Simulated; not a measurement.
# Th2Pb2, a composed functional: a self-consistent calculation at fixed positions

Program: an electronic-structure code (development build), plane waves with its own PAW datasets. The cell matches entry 2310898 of the Crystallography Open Database, at 1.025 times its volume per atom.

## Input

Lengths are in Å, energies in eV and positions fractional. Keys for the starting density, mixing and convergence are left out.

```yaml
crystal:
  lattice:
    - [0.0, 4.582879, 0.0]
    - [4.582879, 0.0, 0.0]
    - [2.29144, 2.29144, -5.691038]
  atoms:
    - { symbol: Th, position: [0.0, 0.0, 0.0] }
    - { symbol: Th, position: [0.75, 0.25, 0.5] }
    - { symbol: Pb, position: [0.5, 0.5, 0.0] }
    - { symbol: Pb, position: [0.25, 0.75, 0.5] }
kpoints:
  mp_grid: { grid: [4, 4, 3], shift: [0.5, 0.5, 0.5] }
magnetization:
  spin_polarized: false
scf:
  occupations: { method: methfessel_paxton, width: 0.0591 }
  lower_state_search: "off"
hamiltonian:
  pseudopotentials: { kind: paw }
  xc: { exchange: { rpw86: 0.31, rpbe: 0.69 }, correlation: pbe }
basis:
  ecutwfc: 420
```

## Result

- Free energy: -50438.9788 eV per cell, -12609.7447 eV per atom (its zero depends on the PAW datasets)
- Energy extrapolated to zero smearing: -50438.9789 eV per cell
- Valence electrons: 52
- k-points at the start of the run: 16
- Spin: not polarised

Electrons near each atom are the smooth valence density's integral over a sphere (radii in Å: Th 1.40, Pb 1.40). The spheres may overlap, only waves up to 11 Å⁻¹ are summed, and the values aren't ionic charges.

| Atom | Electrons |
|---|---|
| Th 1 | 8.55 |
| Th 2 | 8.55 |
| Pb 3 | 12.20 |
| Pb 4 | 12.20 |

Long-wave Fourier components of the smooth valence density, as its integral over the cell times exp(-iG·r), in electrons:

| h k l | d, Å | Re | Im |
|---|---|---|---|
| 0 1 0 | 4.251 | -3.49 | 3.49 |
| 0 1 1 | 4.251 | -3.49 | -3.49 |
| 1 0 0 | 4.251 | -3.49 | -3.49 |
| 1 0 1 | 4.251 | -3.49 | 3.49 |
| 0 1 2 | 2.922 | -3.81 | 3.81 |
| 0 1 -1 | 2.922 | -3.81 | -3.81 |
| 1 0 2 | 2.922 | -3.81 | -3.81 |
| 1 0 -1 | 2.922 | -3.81 | 3.81 |
| 0 0 2 | 2.845 | 21.0 | 0.00 |
| 1 1 0 | 2.816 | 20.4 | 0.00 |
| 1 1 2 | 2.816 | 20.4 | 0.00 |
| 1 -1 1 | 2.816 | 20.4 | 0.00 |
| 1 -1 -1 | 2.816 | 20.4 | 0.00 |
| 0 2 1 | 2.291 | 14.2 | 0.00 |

This state isn't known to be the ground state.
